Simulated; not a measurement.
# PdCs2I6, r2SCAN: a self-consistent calculation at fixed positions

Program: an electronic-structure code (development build), plane waves with its own PAW datasets. The cell matches entry 4300058 of the Crystallography Open Database, at 1.003 times its volume per atom.

## Input

Lengths are in Å, energies in eV and positions fractional. Keys for the starting density, mixing and convergence are left out.

```yaml
crystal:
  lattice:
    - [-4.497463, 4.497463, 4.624074]
    - [4.497463, -4.497463, 4.624074]
    - [4.497463, 4.497463, -4.624074]
  atoms:
    - { symbol: Pd, position: [0.0, 0.0, 0.0] }
    - { symbol: Cs, position: [0.75, 0.25, 0.5] }
    - { symbol: Cs, position: [0.25, 0.75, 0.5] }
    - { symbol: I, position: [0.79379, 0.79379, 0.58758] }
    - { symbol: I, position: [0.79379, 0.20621, 0.0] }
    - { symbol: I, position: [0.20621, 0.20621, 0.41242] }
    - { symbol: I, position: [0.20621, 0.79379, 0.0] }
    - { symbol: I, position: [0.65006, 0.65006, 0.0] }
    - { symbol: I, position: [0.34994, 0.34994, 0.0] }
kpoints:
  mp_grid: { grid: [3, 3, 3], shift: [0.5, 0.5, 0.5] }
magnetization:
  spin_polarized: false
scf:
  occupations: { method: gaussian, width: 0.0648 }
  lower_state_search: "off"
hamiltonian:
  pseudopotentials: { kind: paw }
  xc: r2scan
basis:
  ecutwfc: 500
```

## Result

- Free energy: -63534.0168 eV per cell, -7059.3352 eV per atom (its zero depends on the PAW datasets)
- Energy extrapolated to zero smearing: -63534.0168 eV per cell
- Valence electrons: 138
- k-points at the start of the run: 6
- Spin: not polarised

Electrons near each atom are the smooth valence density's integral over a sphere (radii in Å: Pd 1.40, Cs 1.40, I 1.40). The spheres may overlap, only waves up to 11 Å⁻¹ are summed, and the values aren't ionic charges.

| Atom | Electrons |
|---|---|
| Pd 1 | 17.30 |
| Cs 2 | 6.68 |
| Cs 3 | 6.68 |
| I 4 | 15.12 |
| I 5 | 15.12 |
| I 6 | 15.12 |
| I 7 | 15.12 |
| I 8 | 15.01 |
| I 9 | 15.01 |

Long-wave Fourier components of the smooth valence density, as its integral over the cell times exp(-iG·r), in electrons:

| h k l | d, Å | Re | Im |
|---|---|---|---|
| 0 1 0 | 6.448 | 15.0 | 0.00 |
| 0 1 -1 | 6.448 | 15.0 | 0.00 |
| 1 0 0 | 6.448 | 15.0 | 0.00 |
| 1 0 -1 | 6.448 | 15.0 | 0.00 |
| 1 -1 0 | 6.360 | 36.8 | 0.00 |
| 0 0 1 | 6.360 | 36.8 | 0.00 |
| 1 1 -1 | 4.624 | 49.0 | 0.00 |
| 1 -1 -1 | 4.497 | 6.06 | 0.00 |
| 1 -1 1 | 4.497 | 6.06 | 0.00 |
| 0 2 -1 | 3.740 | 18.0 | 0.00 |
| 1 1 0 | 3.740 | 18.0 | 0.00 |
| 1 1 -2 | 3.740 | 18.0 | 0.00 |
| 2 0 -1 | 3.740 | 18.0 | 0.00 |
| 0 1 1 | 3.689 | -11.5 | 0.00 |

This state isn't known to be the ground state.
